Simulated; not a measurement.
# TiGe, HSE06: a self-consistent calculation at fixed positions

Program: an electronic-structure code (development build), plane waves with its own PAW datasets. The cell is a known structure type with other elements put in, then strained and with its atoms displaced. It was generated, and needn't be a real material.

## Input

Lengths are in Å, energies in eV and positions fractional. Keys for the starting density, mixing and convergence are left out.

```yaml
crystal:
  lattice:
    - [-0.008978, 2.684042, 2.689462]
    - [2.638832, 0.007987, 2.672497]
    - [2.653233, 2.681477, -0.006413]
  atoms:
    - { symbol: Ti, position: [0.020844, 0.997621, 0.991994], spin: 1.0 }
    - { symbol: Ge, position: [0.486219, 0.511305, 0.484514], spin: 0.0 }
kpoints:
  mp_grid: { grid: [4, 4, 4], shift: [0, 0, 0] }
magnetization:
  spin_polarized: true
scf:
  occupations: { method: cold, width: 0.036 }
hamiltonian:
  pseudopotentials: { kind: paw }
  xc: hse06
basis:
  ecutwfc: 420
```

## Result

The hybrid ran on the mesh above. Its free energy and density were then corrected to a 6×6×6 mesh, by adding the change that a PBE run showed between the two meshes.

- Free energy: -6795.6923 eV per cell, -3397.8462 eV per atom (its zero depends on the PAW datasets)
- Valence electrons: 26
- k-points at the start of the run: 36
- Spin: collinear
- Total spin moment of the cell: about 0.0 μB

Electrons near each atom are the smooth valence density's integral over a sphere (radii in Å: Ti 1.40, Ge 1.40). The spheres may overlap, only waves up to 11 Å⁻¹ are summed, and the values aren't ionic charges. The spin moments are the program's own, from other spheres that don't overlap.

| Atom | Electrons | Spin moment, μB |
|---|---|---|
| Ti 1 | 10.71 | 0.01 |
| Ge 2 | 13.20 | 0.00 |

Long-wave Fourier components of the smooth valence density, as its integral over the cell times exp(-iG·r), in electrons:

| h k l | d, Å | Re | Im |
|---|---|---|---|
| 1 0 0 | 3.095 | -2.56 | -1.85 |
| 0 0 1 | 3.091 | -2.48 | -0.59 |
| 1 1 1 | 3.081 | -2.48 | -1.62 |
| 0 1 0 | 3.069 | -2.51 | 0.82 |
| 1 1 0 | 2.684 | 15.5 | -0.61 |
| 1 0 1 | 2.679 | 15.3 | 1.14 |
| 0 1 1 | 2.650 | 15.4 | 0.65 |
| 2 1 1 | 1.900 | 11.2 | 0.51 |
| 1 0 -1 | 1.894 | 11.3 | -0.87 |
| 0 1 -1 | 1.892 | 11.3 | -1.32 |
| 1 1 2 | 1.886 | 11.2 | 1.38 |
| 1 -1 0 | 1.882 | 11.2 | 0.44 |
| 1 2 1 | 1.878 | 11.3 | 0.07 |
| 2 1 0 | 1.622 | -2.58 | -1.50 |

This state isn't known to be the ground state.
